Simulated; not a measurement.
# In2S8Sb4Cl2, a composed functional: a self-consistent calculation at fixed positions

Program: an electronic-structure code (development build), plane waves with its own PAW datasets. The cell is a crystal's, with a point defect. It was generated, and needn't be a real material.

## Input

Lengths are in Å, energies in eV and positions fractional. Keys for the starting density, mixing and convergence are left out.

```yaml
crystal:
  lattice:
    - [-0.021641, 3.97602, 0.039116]
    - [9.759684, -2.043847, 0.067694]
    - [-4.603817, 1.910602, -9.863255]
  atoms:
    - { symbol: In, position: [0.157819, 0.882521, 0.549533] }
    - { symbol: S, position: [0.823228, 0.100738, 0.441787] }
    - { symbol: Sb, position: [0.43624, 0.666075, 0.770305] }
    - { symbol: Sb, position: [0.540264, 0.306457, 0.202713] }
    - { symbol: Sb, position: [0.802891, 0.700986, 0.101883] }
    - { symbol: Sb, position: [0.211519, 0.303652, 0.909521] }
    - { symbol: S, position: [0.167203, 0.500183, 0.137564] }
    - { symbol: S, position: [0.805621, 0.50086, 0.857359] }
    - { symbol: In, position: [0.384666, 0.814631, 0.019066] }
    - { symbol: S, position: [0.592246, 0.18009, 0.996441] }
    - { symbol: S, position: [0.063034, 0.860892, 0.782754] }
    - { symbol: S, position: [0.981617, 0.128139, 0.212105] }
    - { symbol: Cl, position: [0.632458, 0.682272, 0.471926] }
    - { symbol: Cl, position: [0.374923, 0.317486, 0.53323] }
    - { symbol: S, position: [0.303528, 0.933957, 0.354707] }
    - { symbol: S, position: [0.696171, 0.072519, 0.660356] }
kpoints:
  mp_grid: { grid: [5, 2, 2], shift: [0.5, 0.5, 0.5] }
magnetization:
  spin_polarized: false
scf:
  occupations: { method: cold, width: 0.0259 }
  lower_state_search: "off"
hamiltonian:
  pseudopotentials: { kind: paw }
  xc: { exchange: rpw86, correlation: lyp }
basis:
  ecutwfc: 420
```

## Result

- Free energy: -46938.7368 eV per cell, -2933.6711 eV per atom (its zero depends on the PAW datasets)
- Energy extrapolated to zero smearing: -46938.7368 eV per cell
- Valence electrons: 148
- k-points at the start of the run: 10
- Spin: not polarised

Electrons near each atom are the smooth valence density's integral over a sphere (radii in Å: In 1.40, S 1.32, Sb 1.40, Cl 1.28). The spheres may overlap, only waves up to 11 Å⁻¹ are summed, and the values aren't ionic charges.

| Atom | Electrons |
|---|---|
| In 1 | 11.49 |
| S 2 | 4.97 |
| Sb 3 | 13.05 |
| Sb 4 | 13.33 |
| Sb 5 | 13.22 |
| Sb 6 | 12.95 |
| S 7 | 5.37 |
| S 8 | 5.29 |
| In 9 | 11.79 |
| S 10 | 5.74 |
| S 11 | 5.26 |
| S 12 | 5.23 |
| Cl 13 | 6.22 |
| Cl 14 | 6.11 |
| S 15 | 5.27 |
| S 16 | 5.25 |

Long-wave Fourier components of the smooth valence density, as its integral over the cell times exp(-iG·r), in electrons:

| h k l | d, Å | Re | Im |
|---|---|---|---|
| 0 0 1 | 9.840 | 20.1 | 0.78 |
| 0 1 0 | 8.803 | 0.55 | 10.2 |
| 0 1 -1 | 8.668 | -7.20 | 0.41 |
| 0 1 1 | 5.492 | -29.7 | -2.52 |
| 0 1 -2 | 5.394 | 0.26 | 9.10 |
| 0 0 2 | 4.920 | 10.4 | -10.1 |
| 0 2 -1 | 4.873 | -22.8 | -4.08 |
| 0 2 0 | 4.401 | -33.5 | 7.59 |
| 0 2 -2 | 4.334 | -7.57 | 7.35 |
| 1 -1 1 | 3.875 | -16.6 | 5.42 |
| 1 0 0 | 3.874 | -16.0 | -10.6 |
| 1 -1 0 | 3.766 | 10.2 | -5.17 |
| 1 0 1 | 3.711 | 8.91 | 0.24 |
| 0 1 2 | 3.675 | 18.5 | 4.40 |

This state isn't known to be the ground state.
